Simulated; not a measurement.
# Ge2BLi4, PBE: a self-consistent calculation at fixed positions

Program: an electronic-structure code (development build), plane waves with its own PAW datasets. The cell is strained, with displaced atoms. It was generated, and needn't be a real material.

## Input

Lengths are in Å, energies in eV and positions fractional. Keys for the starting density, mixing and convergence are left out.

```yaml
crystal:
  lattice:
    - [4.425762, 0.025622, 0.001889]
    - [-2.190691, 3.830894, -0.008312]
    - [-2.202899, 1.256777, 6.02434]
  atoms:
    - { symbol: Ge, position: [0.432335, 0.578199, 0.258525] }
    - { symbol: Ge, position: [0.278462, 0.73169, 0.822174] }
    - { symbol: B, position: [0.134973, 0.909621, 0.374539] }
    - { symbol: Li, position: [0.83712, 0.173064, 0.505619] }
    - { symbol: Li, position: [0.707796, 0.28706, 0.116178] }
    - { symbol: Li, position: [0.004235, 0.007738, 0.99876] }
    - { symbol: Li, position: [0.548231, 0.473943, 0.610402] }
kpoints:
  mp_grid: { grid: [5, 5, 3], shift: [0.5, 0.5, 0.0] }
magnetization:
  spin_polarized: false
scf:
  occupations: { method: fermi_dirac }
  lower_state_search: "off"
hamiltonian:
  pseudopotentials: { kind: paw }
  xc: pbe
basis:
  ecutwfc: 420
```

## Result

- Free energy: -9563.2578 eV per cell, -1366.1797 eV per atom (its zero depends on the PAW datasets)
- Energy extrapolated to zero smearing: -9563.2091 eV per cell
- Valence electrons: 43
- k-points at the start of the run: 38
- Spin: not polarised

Electrons near each atom are the smooth valence density's integral over a sphere (radii in Å: Ge 1.40, B 1.15, Li 1.40). The spheres may overlap, only waves up to 11 Å⁻¹ are summed, and the values aren't ionic charges.

| Atom | Electrons |
|---|---|
| Ge 1 | 12.93 |
| Ge 2 | 12.80 |
| B 3 | 2.27 |
| Li 4 | 2.71 |
| Li 5 | 2.76 |
| Li 6 | 2.83 |
| Li 7 | 3.00 |

Long-wave Fourier components of the smooth valence density, as its integral over the cell times exp(-iG·r), in electrons:

| h k l | d, Å | Re | Im |
|---|---|---|---|
| 0 0 1 | 6.028 | 3.05 | -2.89 |
| 1 0 0 | 3.769 | -9.98 | -12.2 |
| 0 1 0 | 3.763 | -8.75 | 12.5 |
| 1 -1 -1 | 3.732 | -9.08 | 14.1 |
| 1 0 -1 | 3.547 | -3.92 | -10.5 |
| 0 1 1 | 3.532 | -3.56 | 10.4 |
| 1 -1 0 | 3.519 | -2.33 | 9.61 |
| 0 0 2 | 3.014 | -11.4 | 6.33 |
| 0 1 -1 | 2.934 | 5.78 | -1.95 |
| 1 0 1 | 2.932 | 5.64 | 1.85 |
| 1 -1 -2 | 2.912 | 4.19 | -1.56 |
| 1 0 -2 | 2.639 | 1.00 | 10.2 |
| 0 1 2 | 2.629 | 0.60 | -10.3 |
| 1 -1 1 | 2.629 | 0.11 | -11.2 |

This state isn't known to be the ground state.
